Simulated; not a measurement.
# Zn4C4N8, r2SCAN: a self-consistent calculation at fixed positions

Program: an electronic-structure code (development build), plane waves with its own PAW datasets. The cell matches entry 2011885 of the Crystallography Open Database, at 1.014 times its volume per atom.

## Input

Lengths are in Å, energies in eV and positions fractional. Keys for the starting density, mixing and convergence are left out.

```yaml
crystal:
  lattice:
    - [0.0, 0.0, 5.457863]
    - [4.422578, -4.422578, 2.728932]
    - [4.422578, 4.422578, -2.728932]
  atoms:
    - { symbol: Zn, position: [0.375, 0.70308, 0.20308] }
    - { symbol: Zn, position: [0.92192, 0.20308, 0.29692] }
    - { symbol: Zn, position: [0.875, 0.29692, 0.79692] }
    - { symbol: Zn, position: [0.82808, 0.79692, 0.70308] }
    - { symbol: C, position: [0.4425, 0.6825, 0.8175] }
    - { symbol: C, position: [0.875, 0.8175, 0.3175] }
    - { symbol: C, position: [0.3075, 0.3175, 0.1825] }
    - { symbol: C, position: [0.375, 0.1825, 0.6825] }
    - { symbol: "N", position: [0.2425, 0.7364, 0.8804] }
    - { symbol: "N", position: [0.0211, 0.8804, 0.2636] }
    - { symbol: "N", position: [0.0985, 0.2636, 0.1196] }
    - { symbol: "N", position: [0.6379, 0.1196, 0.7364] }
    - { symbol: "N", position: [0.5075, 0.3804, 0.2364] }
    - { symbol: "N", position: [0.7289, 0.7636, 0.3804] }
    - { symbol: "N", position: [0.6515, 0.6196, 0.7636] }
    - { symbol: "N", position: [0.1121, 0.2364, 0.6196] }
kpoints:
  mp_grid: { grid: [4, 3, 3], shift: [0.5, 0.5, 0.5] }
magnetization:
  spin_polarized: false
scf:
  occupations: { method: methfessel_paxton, width: 0.0121 }
  lower_state_search: "off"
hamiltonian:
  pseudopotentials: { kind: paw }
  xc: r2scan
basis:
  ecutwfc: 500
```

## Result

- Free energy: -17390.1913 eV per cell, -1086.8870 eV per atom (its zero depends on the PAW datasets)
- Energy extrapolated to zero smearing: -17390.1913 eV per cell
- Valence electrons: 104
- k-points at the start of the run: 12
- Spin: not polarised

Electrons near each atom are the smooth valence density's integral over a sphere (radii in Å: Zn 1.40, C 1.06, N 1.02). The spheres may overlap, only waves up to 11 Å⁻¹ are summed, and the values aren't ionic charges.

| Atom | Electrons |
|---|---|
| Zn 1 | 11.63 |
| Zn 2 | 11.63 |
| Zn 3 | 11.63 |
| Zn 4 | 11.63 |
| C 5 | 5.21 |
| C 6 | 5.21 |
| C 7 | 5.21 |
| C 8 | 5.21 |
| N 9 | 5.38 |
| N 10 | 5.38 |
| N 11 | 5.38 |
| N 12 | 5.38 |
| N 13 | 5.38 |
| N 14 | 5.38 |
| N 15 | 5.38 |
| N 16 | 5.38 |

Long-wave Fourier components of the smooth valence density, as its integral over the cell times exp(-iG·r), in electrons:

| h k l | d, Å | Re | Im |
|---|---|---|---|
| 1 0 -1 | 4.645 | 10.9 | -10.9 |
| 1 1 -1 | 4.645 | 10.9 | 10.9 |
| 1 0 0 | 4.645 | 10.9 | 10.9 |
| 1 1 0 | 4.645 | 10.9 | -10.9 |
| 0 1 -1 | 4.423 | -7.36 | 0.00 |
| 0 1 1 | 4.423 | -7.36 | 0.00 |
| 1 1 -2 | 3.203 | -18.9 | -9.53 |
| 1 0 1 | 3.203 | -18.9 | -9.53 |
| 1 0 -2 | 3.203 | 9.53 | -18.9 |
| 1 2 -1 | 3.203 | 9.53 | 18.9 |
| 1 -1 0 | 3.203 | 9.53 | 18.9 |
| 1 1 1 | 3.203 | 9.53 | -18.9 |
| 1 2 0 | 3.203 | -18.9 | 9.53 |
| 1 -1 -1 | 3.203 | -18.9 | 9.53 |

This state isn't known to be the ground state.
